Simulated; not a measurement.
# IrCl, PBE: a self-consistent calculation at fixed positions

Program: an electronic-structure code (development build), plane waves with its own PAW datasets. The cell is a known structure type with other elements put in, at an estimated volume. It was generated, and needn't be a real material.

## Input

Lengths are in Å, energies in eV and positions fractional. Keys for the starting density, mixing and convergence are left out.

```yaml
crystal:
  lattice:
    - [1.56283065, 2.70690147, 0.0]
    - [-1.56283065, 2.70690147, 0.0]
    - [0.0, 0.0, 5.18796131]
  atoms:
    - { symbol: Ir, position: [0.0, 0.0, 0.0], spin: 1, spin_axis: [1.0, 0.0, 0.0] }
    - { symbol: Cl, position: [0.3333, 0.3334, 0.5] }
kpoints:
  mp_grid: { grid: [7, 7, 4], shift: [0.0, 0.0, 0.0] }
magnetization:
  noncollinear: true
  spin_orbit: false
  spin_spiral: { q: [0.0, 0.0, 0.0] }
scf:
  occupations: { method: cold, width: 0.0305 }
hamiltonian:
  pseudopotentials: { kind: paw }
  xc: pbe
basis:
  ecutwfc: 420
```

## Result

- Free energy: -13011.5370 eV per cell, -6505.7685 eV per atom (its zero depends on the PAW datasets)
- Energy extrapolated to zero smearing: -13011.5369 eV per cell
- Valence electrons: 24
- k-points at the start of the run: 48
- Spin: spinor wavefunctions

Electrons near each atom are the smooth valence density's integral over a sphere (radii in Å: Ir 1.40, Cl 1.28). The spheres may overlap, only waves up to 11 Å⁻¹ are summed, and the values aren't ionic charges. The spin moments are the program's own, under a smooth weight round each atom that overlaps its neighbours', so an atom can show some of a neighbour's spin and they needn't add up to the total. Each is in the spiral's frame at its atom.

| Atom | Electrons | Spin moment (x, y, z), μB |
|---|---|---|
| Ir 1 | 15.24 | 1.48, 0.00, 0.00 |
| Cl 2 | 6.00 | 0.29, 0.00, 0.00 |

Long-wave Fourier components of the smooth valence density, as its integral over the cell times exp(-iG·r), in electrons:

| h k l | d, Å | Re | Im |
|---|---|---|---|
| 0 0 1 | 5.188 | 8.35 | 0.00 |
| 0 1 0 | 2.707 | 7.32 | -2.50 |
| 1 0 0 | 2.707 | 7.33 | -2.50 |
| 1 1 0 | 2.707 | 7.33 | 2.50 |
| 0 0 2 | 2.594 | 11.3 | 0.00 |
| 0 1 1 | 2.400 | 8.74 | 1.98 |
| 0 1 -1 | 2.400 | 8.74 | 1.98 |
| 1 0 1 | 2.400 | 8.74 | 1.98 |
| 1 0 -1 | 2.400 | 8.74 | 1.98 |
| 1 1 1 | 2.400 | 8.74 | -1.98 |
| 1 1 -1 | 2.400 | 8.74 | -1.98 |
| 0 1 2 | 1.873 | 4.57 | -0.94 |
| 0 1 -2 | 1.873 | 4.57 | -0.94 |
| 1 0 2 | 1.873 | 4.57 | -0.94 |

This state isn't known to be the ground state.
